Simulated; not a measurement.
# Zr2Al4, r2SCAN: a self-consistent calculation at fixed positions

Program: an electronic-structure code (development build), plane waves with its own PAW datasets. The cell is a known structure type with other elements put in, at an estimated volume, with no exact symmetry. It was generated, and needn't be a real material.

## Input

Lengths are in Å, energies in eV and positions fractional. Keys for the starting density, mixing and convergence are left out.

```yaml
crystal:
  lattice:
    - [0.08587099, 3.64572661, 3.47687604]
    - [3.69450283, 0.1023924, 3.46035562]
    - [3.73716566, 3.67186803, 0.05972956]
  atoms:
    - { symbol: Zr, position: [0.001421, 0.949112, 0.02231] }
    - { symbol: Zr, position: [0.236578, 0.297686, 0.179283] }
    - { symbol: Al, position: [0.643132, 0.634832, 0.588715] }
    - { symbol: Al, position: [0.145722, 0.616974, 0.623117] }
    - { symbol: Al, position: [0.676665, 0.577939, 0.125473] }
    - { symbol: Al, position: [0.623519, 0.137587, 0.624207] }
kpoints:
  mp_grid: { grid: [5, 5, 5], shift: [0.5, 0.0, 0.5] }
magnetization:
  spin_polarized: false
scf:
  occupations: { method: fermi_dirac, width: 0.0667 }
  lower_state_search: "off"
hamiltonian:
  pseudopotentials: { kind: paw }
  xc: r2scan
basis:
  ecutwfc: 500
```

## Result

- Free energy: -10552.3008 eV per cell, -1758.7168 eV per atom (its zero depends on the PAW datasets)
- Energy extrapolated to zero smearing: -10552.2856 eV per cell
- Valence electrons: 36
- k-points at the start of the run: 63
- Spin: not polarised

Electrons near each atom are the smooth valence density's integral over a sphere (radii in Å: Zr 1.40, Al 1.40). The spheres may overlap, only waves up to 11 Å⁻¹ are summed, and the values aren't ionic charges.

| Atom | Electrons |
|---|---|
| Zr 1 | 10.34 |
| Zr 2 | 10.43 |
| Al 3 | 2.73 |
| Al 4 | 2.75 |
| Al 5 | 2.82 |
| Al 6 | 2.71 |

Long-wave Fourier components of the smooth valence density, as its integral over the cell times exp(-iG·r), in electrons:

| h k l | d, Å | Re | Im |
|---|---|---|---|
| 1 1 1 | 4.215 | 4.01 | 7.72 |
| 0 0 1 | 4.119 | 9.45 | -6.85 |
| 1 0 0 | 4.087 | 7.21 | -6.00 |
| 0 1 0 | 4.060 | 3.04 | -3.67 |
| 0 1 1 | 3.671 | -0.03 | 0.20 |
| 1 0 1 | 3.605 | 1.57 | -4.86 |
| 1 1 0 | 3.438 | -0.25 | 3.64 |
| 1 1 2 | 2.619 | 8.85 | 3.18 |
| 1 -1 0 | 2.528 | 8.72 | 0.12 |
| 1 2 1 | 2.524 | 8.77 | 1.95 |
| 2 1 1 | 2.515 | 9.02 | 2.17 |
| 1 0 -1 | 2.495 | 8.87 | -1.01 |
| 0 1 -1 | 2.462 | 7.32 | -1.09 |
| 1 2 2 | 2.230 | 4.96 | -2.27 |

This state isn't known to be the ground state.
